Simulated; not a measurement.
# Ge4Ga2Sc10, a composed functional: a self-consistent calculation at fixed positions

Program: an electronic-structure code (development build), plane waves with its own PAW datasets. The cell is a known structure type with other elements put in, at an estimated volume. It was generated, and needn't be a real material.

## Input

Lengths are in Å, energies in eV and positions fractional. Keys for the starting density, mixing and convergence are left out.

```yaml
crystal:
  lattice:
    - [0.0, 0.0, 5.251003]
    - [5.368661, -5.368661, 2.625502]
    - [5.368661, 5.368661, -2.625502]
  atoms:
    - { symbol: Ge, position: [0.668, 0.5, 0.836] }
    - { symbol: Ge, position: [0.168, 0.164, 0.5] }
    - { symbol: Ge, position: [0.332, 0.5, 0.164] }
    - { symbol: Ge, position: [0.832, 0.836, 0.5] }
    - { symbol: Ga, position: [0.25, 0.0, 0.0] }
    - { symbol: Ga, position: [0.75, 0.0, 0.0] }
    - { symbol: Sc, position: [0.75, 0.5, 0.5] }
    - { symbol: Sc, position: [0.25, 0.5, 0.5] }
    - { symbol: Sc, position: [0.2204, 0.852, 0.2928] }
    - { symbol: Sc, position: [0.0724, 0.7072, 0.852] }
    - { symbol: Sc, position: [0.7796, 0.148, 0.7072] }
    - { symbol: Sc, position: [0.9276, 0.2928, 0.148] }
    - { symbol: Sc, position: [0.2796, 0.2928, 0.852] }
    - { symbol: Sc, position: [0.4276, 0.852, 0.7072] }
    - { symbol: Sc, position: [0.7204, 0.7072, 0.148] }
    - { symbol: Sc, position: [0.5724, 0.148, 0.2928] }
kpoints:
  mp_grid: { grid: [4, 3, 3], shift: [0.0, 0.5, 0.5] }
magnetization:
  spin_polarized: false
scf:
  occupations: { method: fermi_dirac, width: 0.1341 }
  lower_state_search: "off"
hamiltonian:
  pseudopotentials: { kind: paw }
  xc:
    exchange: { pbe: { weight: 1.0, kappa: 1.218, mu: 0.262 } }
    correlation: { pbe: { weight: 1.0, beta: 0.0461 } }
basis:
  ecutwfc: 420
```

## Result

- Free energy: -46487.6787 eV per cell, -2905.4799 eV per atom (its zero depends on the PAW datasets)
- Energy extrapolated to zero smearing: -46487.2209 eV per cell
- Valence electrons: 192
- k-points at the start of the run: 14
- Spin: not polarised

Electrons near each atom are the smooth valence density's integral over a sphere (radii in Å: Ge 1.40, Ga 1.40, Sc 1.40). The spheres may overlap, only waves up to 11 Å⁻¹ are summed, and the values aren't ionic charges.

| Atom | Electrons |
|---|---|
| Ge 1 | 13.11 |
| Ge 2 | 13.11 |
| Ge 3 | 13.11 |
| Ge 4 | 13.11 |
| Ga 5 | 12.43 |
| Ga 6 | 12.43 |
| Sc 7 | 9.73 |
| Sc 8 | 9.73 |
| Sc 9 | 9.58 |
| Sc 10 | 9.58 |
| Sc 11 | 9.58 |
| Sc 12 | 9.58 |
| Sc 13 | 9.58 |
| Sc 14 | 9.58 |
| Sc 15 | 9.58 |
| Sc 16 | 9.58 |

Long-wave Fourier components of the smooth valence density, as its integral over the cell times exp(-iG·r), in electrons:

| h k l | d, Å | Re | Im |
|---|---|---|---|
| 0 0 1 | 7.592 | 5.00 | 0.00 |
| 0 1 0 | 7.592 | 5.00 | 0.00 |
| 0 1 1 | 5.369 | 4.35 | 0.00 |
| 0 1 -1 | 5.369 | 4.35 | 0.00 |
| 0 0 2 | 3.796 | 12.8 | 0.00 |
| 0 2 0 | 3.796 | 12.8 | 0.00 |
| 1 0 1 | 3.544 | -14.0 | 0.00 |
| 1 1 1 | 3.544 | 14.0 | 0.00 |
| 1 -1 0 | 3.544 | 14.0 | 0.00 |
| 1 -1 -1 | 3.544 | -14.0 | 0.00 |
| 1 0 -2 | 3.544 | 14.0 | 0.00 |
| 1 1 -2 | 3.544 | -14.0 | 0.00 |
| 1 2 0 | 3.544 | -14.0 | 0.00 |
| 1 2 -1 | 3.544 | 14.0 | 0.00 |

This state isn't known to be the ground state.
